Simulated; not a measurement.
# HfF6Zn2, BLYP: a self-consistent calculation at fixed positions

Program: an electronic-structure code (development build), plane waves with its own PAW datasets. The cell is a known structure type with other elements put in, at an estimated volume. It was generated, and needn't be a real material.

## Input

Lengths are in Å, energies in eV and positions fractional. Keys for the starting density, mixing and convergence are left out.

```yaml
crystal:
  lattice:
    - [5.35606, 0.0, 0.0]
    - [-2.67803, 4.638484, 0.0]
    - [0.0, 0.0, 4.204341]
  atoms:
    - { symbol: Hf, position: [0.0, 0.0, 0.0] }
    - { symbol: F, position: [0.167, 0.833, 0.206] }
    - { symbol: F, position: [0.167, 0.334, 0.206] }
    - { symbol: F, position: [0.666, 0.833, 0.206] }
    - { symbol: F, position: [0.833, 0.167, 0.794] }
    - { symbol: F, position: [0.334, 0.167, 0.794] }
    - { symbol: F, position: [0.833, 0.666, 0.794] }
    - { symbol: Zn, position: [0.3333, 0.6667, 0.691] }
    - { symbol: Zn, position: [0.6667, 0.3333, 0.309] }
kpoints:
  mp_grid: { grid: [4, 4, 4], shift: [0.0, 0.0, 0.5] }
magnetization:
  spin_polarized: false
scf:
  occupations: { method: fermi_dirac }
  lower_state_search: "off"
hamiltonian:
  pseudopotentials: { kind: paw }
  xc: blyp
basis:
  ecutwfc: 420
```

## Result

- Free energy: -27265.4372 eV per cell, -3029.4930 eV per atom (its zero depends on the PAW datasets)
- Energy extrapolated to zero smearing: -27265.3712 eV per cell
- Valence electrons: 92
- k-points at the start of the run: 20
- Spin: not polarised

Electrons near each atom are the smooth valence density's integral over a sphere (radii in Å: Hf 1.40, F 0.96, Zn 1.40). The spheres may overlap, only waves up to 11 Å⁻¹ are summed, and the values aren't ionic charges.

| Atom | Electrons |
|---|---|
| Hf 1 | 27.43 |
| F 2 | 6.91 |
| F 3 | 6.91 |
| F 4 | 6.91 |
| F 5 | 6.91 |
| F 6 | 6.91 |
| F 7 | 6.91 |
| Zn 8 | 10.69 |
| Zn 9 | 10.69 |

Long-wave Fourier components of the smooth valence density, as its integral over the cell times exp(-iG·r), in electrons:

| h k l | d, Å | Re | Im |
|---|---|---|---|
| 1 -1 0 | 4.638 | 17.6 | 0.00 |
| 1 0 0 | 4.638 | 17.6 | 0.00 |
| 0 1 0 | 4.638 | 17.6 | 0.00 |
| 0 0 1 | 4.204 | 23.8 | 0.00 |
| 1 -1 1 | 3.115 | 18.1 | 0.00 |
| 1 -1 -1 | 3.115 | 26.9 | 0.00 |
| 1 0 1 | 3.115 | 26.9 | 0.00 |
| 1 0 -1 | 3.115 | 18.1 | 0.00 |
| 0 1 1 | 3.115 | 18.1 | 0.00 |
| 0 1 -1 | 3.115 | 26.9 | 0.00 |
| 2 -1 0 | 2.678 | 21.6 | 0.00 |
| 1 -2 0 | 2.678 | 21.6 | 0.00 |
| 1 1 0 | 2.678 | 21.6 | 0.00 |
| 2 -2 0 | 2.319 | -6.82 | 0.00 |

This state isn't known to be the ground state.
